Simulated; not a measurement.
# Se4Cm2, r2SCAN0: a self-consistent calculation at fixed positions

Program: an electronic-structure code (development build), plane waves with its own PAW datasets. The cell matches entry 9008340 of the Crystallography Open Database, at 1.040 times its volume per atom.

## Input

Lengths are in Å, energies in eV and positions fractional. Keys for the starting density, mixing and convergence are left out.

```yaml
crystal:
  lattice:
    - [4.149878, 0.0, 0.0]
    - [0.0, 4.149878, 0.0]
    - [0.0, 0.0, 8.479083]
  atoms:
    - { symbol: Se, position: [0.0, 0.0, 0.0], spin: 0.0 }
    - { symbol: Se, position: [0.5, 0.5, 0.0], spin: 0.0 }
    - { symbol: Se, position: [0.5, 0.0, 0.63], spin: 0.0 }
    - { symbol: Se, position: [0.0, 0.5, 0.37], spin: 0.0 }
    - { symbol: Cm, position: [0.5, 0.0, 0.27], spin: 7.0 }
    - { symbol: Cm, position: [0.0, 0.5, 0.73], spin: 7.0 }
kpoints:
  mp_grid: { grid: [3, 3, 1], shift: [0, 0, 0] }
magnetization:
  spin_polarized: true
scf:
  occupations: { method: fermi_dirac }
hamiltonian:
  pseudopotentials: { kind: paw }
  xc: r2scan0
basis:
  ecutwfc: 500
```

## Result

The hybrid ran on the mesh above. Its free energy and density were then corrected to a 4×4×2 mesh, by adding the change that an r2SCAN run showed between the two meshes.

- Free energy: -54305.8506 eV per cell, -9050.9751 eV per atom (its zero depends on the PAW datasets)
- Valence electrons: 100
- Spin: collinear
- Total spin moment of the cell: about 13.6 μB

Electrons near each atom are the smooth valence density's integral over a sphere (radii in Å: Se 1.40, Cm 1.40). The spheres may overlap, only waves up to 11 Å⁻¹ are summed, and the values aren't ionic charges. The spin moments are the program's own, from other spheres that don't overlap.

| Atom | Electrons | Spin moment, μB |
|---|---|---|
| Se 1 | 14.97 | -0.12 |
| Se 2 | 14.97 | -0.12 |
| Se 3 | 15.15 | -0.06 |
| Se 4 | 15.15 | -0.06 |
| Cm 5 | 15.22 | 6.89 |
| Cm 6 | 15.22 | 6.89 |

Long-wave Fourier components of the smooth valence density, as its integral over the cell times exp(-iG·r), in electrons:

| h k l | d, Å | Re | Im |
|---|---|---|---|
| 0 0 1 | 8.479 | 5.37 | 0.00 |
| 0 0 2 | 4.239 | 0.03 | 0.00 |
| 0 1 1 | 3.727 | 0.00 | -4.67 |
| 0 1 -1 | 3.727 | 0.00 | 4.67 |
| 1 0 1 | 3.727 | 0.00 | 4.67 |
| 1 0 -1 | 3.727 | 0.00 | -4.67 |
| 0 1 2 | 2.966 | 0.00 | -17.0 |
| 0 1 -2 | 2.966 | 0.00 | 17.0 |
| 1 0 2 | 2.966 | 0.00 | 17.0 |
| 1 0 -2 | 2.966 | 0.00 | -17.0 |
| 1 1 0 | 2.934 | -18.7 | 0.00 |
| 1 -1 0 | 2.934 | -18.8 | 0.00 |
| 0 0 3 | 2.826 | 43.4 | 0.00 |
| 1 1 1 | 2.773 | 37.1 | 0.00 |

This state isn't known to be the ground state. An open f shell has many self-consistent states, and a run often ends in a higher one.
